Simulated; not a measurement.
# Ba2Ti2O6, r2SCAN: a self-consistent calculation at fixed positions

Program: an electronic-structure code (development build), plane waves with its own PAW datasets. The cell matches entry 5910149 of the Crystallography Open Database, at 0.976 times its volume per atom.

## Input

Lengths are in Å, energies in eV and positions fractional. Keys for the starting density, mixing and convergence are left out.

```yaml
crystal:
  lattice:
    - [3.93838009, 0.0, 0.0]
    - [0.0, 7.87676018, 0.0]
    - [0.0, 0.0, 3.93838009]
  atoms:
    - { symbol: Ba, position: [0.0, 0.0, 0.0] }
    - { symbol: Ba, position: [0.0, 0.5, 0.0] }
    - { symbol: Ti, position: [0.5, 0.25, 0.5] }
    - { symbol: Ti, position: [0.5, 0.75, 0.5] }
    - { symbol: O, position: [0.5, 0.25, 0.0] }
    - { symbol: O, position: [0.5, 0.75, 0.0] }
    - { symbol: O, position: [0.0, 0.25, 0.5] }
    - { symbol: O, position: [0.0, 0.75, 0.5] }
    - { symbol: O, position: [0.5, 0.0, 0.5] }
    - { symbol: O, position: [0.5, 0.5, 0.5] }
kpoints:
  mp_grid: { grid: [5, 3, 5], shift: [0.0, 0.0, 0.0] }
magnetization:
  spin_polarized: true
scf:
  occupations: { method: fermi_dirac }
hamiltonian:
  pseudopotentials: { kind: paw }
  xc: r2scan
total_charge: 1
basis:
  ecutwfc: 500
```

## Result

- Free energy: -20377.9939 eV per cell, -2037.7994 eV per atom (its zero depends on the PAW datasets)
- Energy extrapolated to zero smearing: -20377.9274 eV per cell
- Valence electrons: 79
- k-points at the start of the run: 12
- Spin: collinear
- Total spin moment of the cell: about 0.9 μB

Electrons near each atom are the smooth valence density's integral over a sphere (radii in Å: Ba 1.40, Ti 1.40, O 0.95). The spheres may overlap, only waves up to 11 Å⁻¹ are summed, and the values aren't ionic charges. The spin moments are the program's own, from other spheres that don't overlap.

| Atom | Electrons | Spin moment, μB |
|---|---|---|
| Ba 1 | 7.43 | 0.00 |
| Ba 2 | 7.43 | 0.00 |
| Ti 3 | 11.80 | -0.04 |
| Ti 4 | 11.80 | -0.04 |
| O 5 | 5.71 | 0.16 |
| O 6 | 5.71 | 0.16 |
| O 7 | 5.71 | 0.16 |
| O 8 | 5.71 | 0.16 |
| O 9 | 5.71 | 0.16 |
| O 10 | 5.71 | 0.16 |

Long-wave Fourier components of the smooth valence density, as its integral over the cell times exp(-iG·r), in electrons:

| h k l | d, Å | Re | Im |
|---|---|---|---|
| 0 0 1 | 3.938 | -16.9 | 0.00 |
| 0 2 0 | 3.938 | -16.9 | 0.00 |
| 1 0 0 | 3.938 | -16.9 | 0.00 |
| 0 2 1 | 2.785 | 10.7 | 0.00 |
| 0 2 -1 | 2.785 | 10.7 | 0.00 |
| 1 0 1 | 2.785 | 10.7 | 0.00 |
| 1 0 -1 | 2.785 | 10.7 | 0.00 |
| 1 2 0 | 2.785 | 10.7 | 0.00 |
| 1 -2 0 | 2.785 | 10.7 | 0.00 |
| 1 2 1 | 2.274 | 13.7 | 0.00 |
| 1 2 -1 | 2.274 | 13.7 | 0.00 |
| 1 -2 1 | 2.274 | 13.7 | 0.00 |
| 1 -2 -1 | 2.274 | 13.7 | 0.00 |
| 0 0 2 | 1.969 | 28.8 | 0.00 |

This state isn't known to be the ground state.
